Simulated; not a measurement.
# ZrPr, PBE0: a self-consistent calculation at fixed positions

Program: an electronic-structure code (development build), plane waves with its own PAW datasets. The cell is a known structure type with other elements put in, at an estimated volume. It was generated, and needn't be a real material.

## Input

Lengths are in Å, energies in eV and positions fractional. Keys for the starting density, mixing and convergence are left out.

```yaml
crystal:
  lattice:
    - [0.0, 2.943186, 2.943186]
    - [2.943186, 0.0, 2.943186]
    - [2.943186, 2.943186, 0.0]
  atoms:
    - { symbol: Zr, position: [0.0, 0.0, 0.0] }
    - { symbol: Pr, position: [0.5, 0.5, 0.5] }
kpoints:
  mp_grid: { grid: [3, 3, 3], shift: [0, 0, 0] }
magnetization:
  spin_polarized: false
scf:
  occupations: { method: fermi_dirac }
hamiltonian:
  pseudopotentials: { kind: paw }
  xc: pbe0
basis:
  ecutwfc: 420
```

## Result

The hybrid ran on the mesh above. Its free energy and density were then corrected to a 5×5×5 mesh, by adding the change that a PBE run showed between the two meshes.

- Free energy: -11118.0477 eV per cell, -5559.0239 eV per atom (its zero depends on the PAW datasets)
- Valence electrons: 25
- Spin: not polarised

Electrons near each atom are the smooth valence density's integral over a sphere (radii in Å: Zr 1.40, Pr 1.40). The spheres may overlap, only waves up to 11 Å⁻¹ are summed, and the values aren't ionic charges.

| Atom | Electrons |
|---|---|
| Zr 1 | 10.18 |
| Pr 2 | 10.74 |

Long-wave Fourier components of the smooth valence density, as its integral over the cell times exp(-iG·r), in electrons:

| h k l | d, Å | Re | Im |
|---|---|---|---|
| 0 0 1 | 3.398 | 0.17 | 0.00 |
| 0 1 0 | 3.398 | 0.19 | 0.00 |
| 1 0 0 | 3.398 | 0.17 | 0.00 |
| 1 1 1 | 3.398 | 0.17 | 0.00 |
| 0 1 1 | 2.943 | 11.0 | 0.00 |
| 1 0 1 | 2.943 | 11.0 | 0.00 |
| 1 1 0 | 2.943 | 11.0 | 0.00 |
| 0 1 -1 | 2.081 | 6.06 | 0.00 |
| 1 0 -1 | 2.081 | 6.04 | 0.00 |
| 1 1 2 | 2.081 | 6.13 | 0.00 |
| 1 2 1 | 2.081 | 6.04 | 0.00 |
| 1 -1 0 | 2.081 | 6.15 | 0.00 |
| 2 1 1 | 2.081 | 6.06 | 0.00 |
| 0 1 2 | 1.775 | 0.90 | 0.00 |

A later search on this cell and these settings reached a lower state, so the state above isn't the ground state.
